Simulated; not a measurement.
# PbI2, PBE: a self-consistent calculation at fixed positions

Program: an electronic-structure code (development build), plane waves with its own PAW datasets. The cell is strained, with displaced atoms. It was generated, and needn't be a real material.

## Input

Lengths are in Å, energies in eV and positions fractional. Keys for the starting density, mixing and convergence are left out.

```yaml
crystal:
  lattice:
    - [4.446387, -0.040521, 0.024702]
    - [-2.258285, 3.999837, 0.017267]
    - [0.036487, 0.050517, 6.755285]
  atoms:
    - { symbol: Pb, position: [0.017078, 0.035444, 0.998151] }
    - { symbol: I, position: [0.342312, 0.66474, 0.236757] }
    - { symbol: I, position: [0.694737, 0.339872, 0.788626] }
kpoints:
  mp_grid: { grid: [5, 5, 3], shift: [0.0, 0.5, 0.0] }
magnetization:
  spin_polarized: false
scf:
  occupations: { method: fermi_dirac, width: 0.0212 }
  lower_state_search: "off"
hamiltonian:
  pseudopotentials: { kind: paw }
  xc: pbe
basis:
  ecutwfc: 420
```

## Result

- Free energy: -26933.3387 eV per cell, -8977.7796 eV per atom (its zero depends on the PAW datasets)
- Energy extrapolated to zero smearing: -26933.3387 eV per cell
- Valence electrons: 48
- k-points at the start of the run: 38
- Spin: not polarised

Electrons near each atom are the smooth valence density's integral over a sphere (radii in Å: Pb 1.40, I 1.40). The spheres may overlap, only waves up to 11 Å⁻¹ are summed, and the values aren't ionic charges.

| Atom | Electrons |
|---|---|
| Pb 1 | 12.01 |
| I 2 | 15.15 |
| I 3 | 15.19 |

Long-wave Fourier components of the smooth valence density, as its integral over the cell times exp(-iG·r), in electrons:

| h k l | d, Å | Re | Im |
|---|---|---|---|
| 0 0 1 | 6.754 | 16.9 | -0.29 |
| 0 1 0 | 3.979 | -3.79 | -1.87 |
| 1 -1 0 | 3.911 | -3.68 | 2.37 |
| 1 0 0 | 3.852 | -1.66 | 0.28 |
| 0 1 1 | 3.451 | 25.3 | -3.35 |
| 0 1 -1 | 3.406 | -12.5 | -3.30 |
| 1 -1 1 | 3.388 | 24.8 | -2.01 |
| 1 -1 -1 | 3.381 | -12.3 | 1.33 |
| 0 0 2 | 3.377 | -12.4 | 3.53 |
| 1 0 1 | 3.370 | -12.5 | 3.34 |
| 1 0 -1 | 3.322 | 25.9 | -1.63 |
| 0 1 2 | 2.594 | 19.6 | -3.60 |
| 1 0 2 | 2.561 | 8.46 | -1.16 |
| 1 -1 2 | 2.559 | 19.2 | -2.61 |

This state isn't known to be the ground state.
